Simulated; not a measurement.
# Na2F2, a composed functional: a self-consistent calculation at fixed positions

Program: an electronic-structure code (development build), plane waves with its own PAW datasets. The cell is strained, with displaced atoms. It was generated, and needn't be a real material.

## Input

Lengths are in Å, energies in eV and positions fractional. Keys for the starting density, mixing and convergence are left out.

```yaml
crystal:
  lattice:
    - [-2.25821, 4.505744, 2.232762]
    - [2.28181, -0.003035, 2.262432]
    - [2.270435, 2.254815, 0.00834]
  atoms:
    - { symbol: Na, position: [0.003795, 0.948241, 0.011112] }
    - { symbol: Na, position: [0.494209, 0.469956, 0.032881] }
    - { symbol: F, position: [0.244263, 0.736751, 0.506019] }
    - { symbol: F, position: [0.764983, 0.223981, 0.482115] }
kpoints:
  mp_grid: { grid: [4, 7, 7], shift: [0.5, 0.5, 0.0] }
magnetization:
  spin_polarized: false
scf:
  occupations: { method: fermi_dirac }
  lower_state_search: "off"
hamiltonian:
  pseudopotentials: { kind: paw }
  xc: { exchange: slater, correlation: lda }
basis:
  ecutwfc: 420
```

## Result

- Free energy: -4526.1293 eV per cell, -1131.5323 eV per atom (its zero depends on the PAW datasets)
- Energy extrapolated to zero smearing: -4526.1293 eV per cell
- Valence electrons: 32
- k-points at the start of the run: 98
- Spin: not polarised

Electrons near each atom are the smooth valence density's integral over a sphere (radii in Å: Na 1.40, F 0.96). The spheres may overlap, only waves up to 11 Å⁻¹ are summed, and the values aren't ionic charges.

| Atom | Electrons |
|---|---|
| Na 1 | 8.66 |
| Na 2 | 8.54 |
| F 3 | 6.71 |
| F 4 | 6.70 |

Long-wave Fourier components of the smooth valence density, as its integral over the cell times exp(-iG·r), in electrons:

| h k l | d, Å | Re | Im |
|---|---|---|---|
| 1 0 0 | 5.193 | 0.88 | -0.49 |
| 0 1 1 | 2.741 | -1.40 | 1.54 |
| 0 1 0 | 2.727 | 0.20 | 0.90 |
| 1 0 1 | 2.720 | 0.17 | 0.49 |
| 1 -1 0 | 2.619 | 2.10 | -1.57 |
| 1 1 1 | 2.614 | 2.31 | 0.22 |
| 0 0 1 | 2.602 | 2.27 | -2.11 |
| 2 0 0 | 2.596 | 2.47 | 0.74 |
| 1 -1 -1 | 2.270 | 20.2 | -2.97 |
| 2 0 1 | 2.255 | 20.5 | -1.64 |
| 1 1 0 | 2.251 | 20.1 | 3.85 |
| 2 -1 0 | 2.080 | -1.72 | -1.11 |
| 2 1 1 | 2.069 | -0.23 | 0.82 |
| 1 0 -1 | 2.065 | -0.99 | -0.98 |

This state isn't known to be the ground state.
